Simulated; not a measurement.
# Rb2O2Pd, PBE: a self-consistent calculation at fixed positions

Program: an electronic-structure code (development build), plane waves with its own PAW datasets. The cell is a known structure type with other elements put in, at an estimated volume. It was generated, and needn't be a real material.

## Input

Lengths are in Å, energies in eV and positions fractional. Keys for the starting density, mixing and convergence are left out.

```yaml
crystal:
  lattice:
    - [0.0, 4.276269, 0.0]
    - [4.276269, 0.0, 0.0]
    - [2.138135, 2.138135, -6.74698]
  atoms:
    - { symbol: Rb, position: [0.3451, 0.3451, 0.3098] }
    - { symbol: Rb, position: [0.6549, 0.6549, 0.6902] }
    - { symbol: O, position: [0.1273, 0.1273, 0.7454] }
    - { symbol: O, position: [0.8727, 0.8727, 0.2546] }
    - { symbol: Pd, position: [0.0, 0.0, 0.0] }
kpoints:
  mp_grid: { grid: [5, 5, 3], shift: [0.5, 0.5, 0.5] }
magnetization:
  spin_polarized: false
scf:
  occupations: { method: fermi_dirac }
  lower_state_search: "off"
hamiltonian:
  pseudopotentials: { kind: paw }
  xc: pbe
basis:
  ecutwfc: 420
```

## Result

- Free energy: -14640.9385 eV per cell, -2928.1877 eV per atom (its zero depends on the PAW datasets)
- Energy extrapolated to zero smearing: -14640.8103 eV per cell
- Valence electrons: 48
- k-points at the start of the run: 24
- Spin: not polarised

Electrons near each atom are the smooth valence density's integral over a sphere (radii in Å: Rb 1.40, O 0.95, Pd 1.40). The spheres may overlap, only waves up to 11 Å⁻¹ are summed, and the values aren't ionic charges.

| Atom | Electrons |
|---|---|
| Rb 1 | 7.47 |
| Rb 2 | 7.47 |
| O 3 | 5.70 |
| O 4 | 5.70 |
| Pd 5 | 18.41 |

Long-wave Fourier components of the smooth valence density, as its integral over the cell times exp(-iG·r), in electrons:

| h k l | d, Å | Re | Im |
|---|---|---|---|
| 0 0 1 | 6.747 | 10.6 | 0.00 |
| 0 1 0 | 4.077 | 14.8 | 0.00 |
| 0 1 1 | 4.077 | 14.8 | 0.00 |
| 1 0 0 | 4.077 | 14.8 | 0.00 |
| 1 0 1 | 4.077 | 14.8 | 0.00 |
| 0 0 2 | 3.373 | -3.97 | 0.00 |
| 0 1 2 | 3.099 | 13.5 | 0.00 |
| 0 1 -1 | 3.099 | 13.5 | 0.00 |
| 1 0 2 | 3.099 | 13.5 | 0.00 |
| 1 0 -1 | 3.099 | 13.5 | 0.00 |
| 1 -1 0 | 3.024 | 29.0 | 0.00 |
| 1 1 1 | 3.024 | 29.0 | 0.00 |
| 1 1 2 | 2.759 | 7.54 | 0.00 |
| 1 -1 1 | 2.759 | 7.54 | 0.00 |

This state isn't known to be the ground state.
